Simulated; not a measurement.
# Pb2Fe2O6, PBE +U: a self-consistent calculation at fixed positions

Program: an electronic-structure code (development build), plane waves with its own PAW datasets. The cell is a known structure type with other elements put in, at an estimated volume. It was generated, and needn't be a real material.

## Input

Lengths are in Å, energies in eV and positions fractional. Keys for the starting density, mixing and convergence are left out.

```yaml
crystal:
  lattice:
    - [3.86352744, 3.86352744, 0.0]
    - [0.0, 3.86352744, 4.13729657]
    - [3.86352744, 0.0, 4.13729657]
  symmetry: { detect: false, time_reversal: true }
  atoms:
    - { symbol: Pb, position: [0.0, 0.0, 0.0] }
    - { symbol: Pb, position: [0.5, 0.5, 0.5] }
    - { symbol: Fe, position: [0.23, 0.27, 0.27], spin: 4.0 }
    - { symbol: Fe, position: [0.73, 0.77, 0.77], spin: -4.0 }
    - { symbol: O, position: [0.441, 0.059, 0.059] }
    - { symbol: O, position: [0.941, 0.559, 0.559] }
    - { symbol: O, position: [0.4395, 0.5605, 0.0605] }
    - { symbol: O, position: [0.9395, 0.0605, 0.5605] }
    - { symbol: O, position: [0.4395, 0.0605, 0.5605] }
    - { symbol: O, position: [0.9395, 0.5605, 0.0605] }
kpoints:
  mp_grid: { grid: [4, 4, 4], shift: [0.0, 0.0, 0.0] }
magnetization:
  spin_polarized: true
scf:
  occupations: { method: cold, width: 0.0133 }
  lower_state_search: standard
hamiltonian:
  pseudopotentials: { kind: paw }
  xc: pbe
  hubbard:
    projectors: all-electron-ortho-atomic
    sites: [{ species: Fe, l: d, u_eff: 4.95 }]
basis:
  ecutwfc: 420
```

## Result

- Free energy: -36168.6188 eV per cell, -3616.8619 eV per atom (its zero depends on the PAW datasets)
- Energy extrapolated to zero smearing: -36168.6190 eV per cell
- Valence electrons: 96
- k-points at the start of the run: 36
- Spin: collinear
- Total spin moment of the cell: about -8.1 μB

Electrons near each atom are the smooth valence density's integral over a sphere (radii in Å: Pb 1.40, Fe 1.40, O 0.95). The spheres may overlap, only waves up to 11 Å⁻¹ are summed, and the values aren't ionic charges. The spin moments are the program's own, from other spheres that don't overlap.

| Atom | Electrons | Spin moment, μB |
|---|---|---|
| Pb 1 | 11.83 | 0.00 |
| Pb 2 | 11.83 | 0.00 |
| Fe 3 | 16.38 | -3.33 |
| Fe 4 | 16.38 | -3.33 |
| O 5 | 5.64 | -0.10 |
| O 6 | 5.64 | -0.10 |
| O 7 | 5.65 | 0.00 |
| O 8 | 5.65 | 0.00 |
| O 9 | 5.65 | 0.00 |
| O 10 | 5.65 | 0.00 |

Long-wave Fourier components of the smooth valence density, as the integral over the cell of the density times exp(-iG·r), in electrons:

| h k l | d, Å | Re | Im |
|---|---|---|---|
| 0 1 1 | 4.137 | -13.0 | 13.5 |
| 1 0 1 | 3.864 | -16.7 | 0.00 |
| 1 1 0 | 3.864 | -16.7 | 0.00 |
| 1 0 -1 | 2.824 | 28.5 | -0.47 |
| 1 1 2 | 2.824 | 28.5 | 0.47 |
| 1 2 1 | 2.824 | 28.5 | 0.47 |
| 1 -1 0 | 2.824 | 28.5 | -0.47 |
| 2 1 1 | 2.732 | 26.1 | 0.00 |
| 0 1 -1 | 2.732 | 26.1 | 0.00 |
| 2 0 0 | 2.280 | 8.10 | 10.1 |
| 2 2 2 | 2.280 | 8.10 | -10.1 |
| 0 0 2 | 2.280 | 8.10 | -10.1 |
| 0 2 0 | 2.280 | 8.10 | -10.1 |
| 0 2 2 | 2.069 | 25.3 | -27.2 |

This state isn't known to be the ground state.
